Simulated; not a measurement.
# Se4Ir6Bi4, r2SCAN: a self-consistent calculation at fixed positions

Program: an electronic-structure code (development build), plane waves with its own PAW datasets. The cell is a known structure type with other elements put in, then strained and with its atoms displaced. It was generated, and needn't be a real material.

## Input

Lengths are in Å, energies in eV and positions fractional. Keys for the starting density, mixing and convergence are left out.

```yaml
crystal:
  lattice:
    - [6.0904, 4.335512, -0.081503]
    - [5.90191, -4.077132, -0.046482]
    - [-0.094326, -4.182535, -6.314585]
  atoms:
    - { symbol: Se, position: [0.518768, 0.689425, 0.153326] }
    - { symbol: Se, position: [0.062607, 0.723765, 0.844808] }
    - { symbol: Se, position: [0.461879, 0.22826, 0.82383] }
    - { symbol: Se, position: [0.898894, 0.337603, 0.167214] }
    - { symbol: Ir, position: [0.052994, 0.973622, 0.526397] }
    - { symbol: Ir, position: [0.447133, 0.518983, 0.485857] }
    - { symbol: Bi, position: [0.525283, 0.219608, 0.338345] }
    - { symbol: Bi, position: [0.528364, 0.711048, 0.728792] }
    - { symbol: Ir, position: [0.171491, 0.050475, 0.219776] }
    - { symbol: Ir, position: [0.771506, 0.966841, 0.808754] }
    - { symbol: Bi, position: [0.006942, 0.266335, 0.767392] }
    - { symbol: Bi, position: [0.053348, 0.746183, 0.284195] }
    - { symbol: Ir, position: [0.734148, 0.784936, 0.451357] }
    - { symbol: Ir, position: [0.231171, 0.257182, 0.523534] }
kpoints:
  mp_grid: { grid: [3, 3, 3], shift: [0.5, 0.0, 0.5] }
magnetization:
  spin_polarized: false
scf:
  occupations: { method: fermi_dirac, width: 0.0205 }
  lower_state_search: "off"
hamiltonian:
  pseudopotentials: { kind: paw }
  xc: r2scan
basis:
  ecutwfc: 500
```

## Result

- Free energy: -143243.6549 eV per cell, -10231.6896 eV per atom (its zero depends on the PAW datasets)
- Energy extrapolated to zero smearing: -143243.6491 eV per cell
- Valence electrons: 226
- k-points at the start of the run: 14
- Spin: not polarised

Electrons near each atom are the smooth valence density's integral over a sphere (radii in Å: Se 1.40, Ir 1.40, Bi 1.40). The spheres may overlap, only waves up to 11 Å⁻¹ are summed, and the values aren't ionic charges.

| Atom | Electrons |
|---|---|
| Se 1 | 14.86 |
| Se 2 | 15.42 |
| Se 3 | 15.27 |
| Se 4 | 15.38 |
| Ir 5 | 15.94 |
| Ir 6 | 16.12 |
| Bi 7 | 12.84 |
| Bi 8 | 12.78 |
| Ir 9 | 16.19 |
| Ir 10 | 16.16 |
| Bi 11 | 12.70 |
| Bi 12 | 13.05 |
| Ir 13 | 15.73 |
| Ir 14 | 16.04 |

Long-wave Fourier components of the smooth valence density, as its integral over the cell times exp(-iG·r), in electrons:

| h k l | d, Å | Re | Im |
|---|---|---|---|
| 0 0 1 | 6.332 | -30.1 | 0.51 |
| 1 0 0 | 6.178 | 5.58 | -7.20 |
| 1 0 -1 | 6.114 | 14.7 | 14.4 |
| 1 1 0 | 5.992 | 6.42 | 0.28 |
| 0 1 0 | 5.953 | 15.5 | 3.34 |
| 0 1 1 | 5.952 | -0.02 | 7.88 |
| 1 1 1 | 4.375 | -25.4 | -17.0 |
| 1 1 -1 | 4.330 | 27.6 | 1.96 |
| 1 -1 -1 | 4.203 | -25.6 | -3.57 |
| 1 0 1 | 3.639 | 1.18 | 9.28 |
| 1 0 -2 | 3.599 | -0.69 | -3.81 |
| 0 1 -1 | 3.578 | -3.90 | -5.55 |
| 0 1 2 | 3.578 | -14.2 | 13.2 |
| 2 1 0 | 3.538 | 1.01 | -17.1 |

This state isn't known to be the ground state.
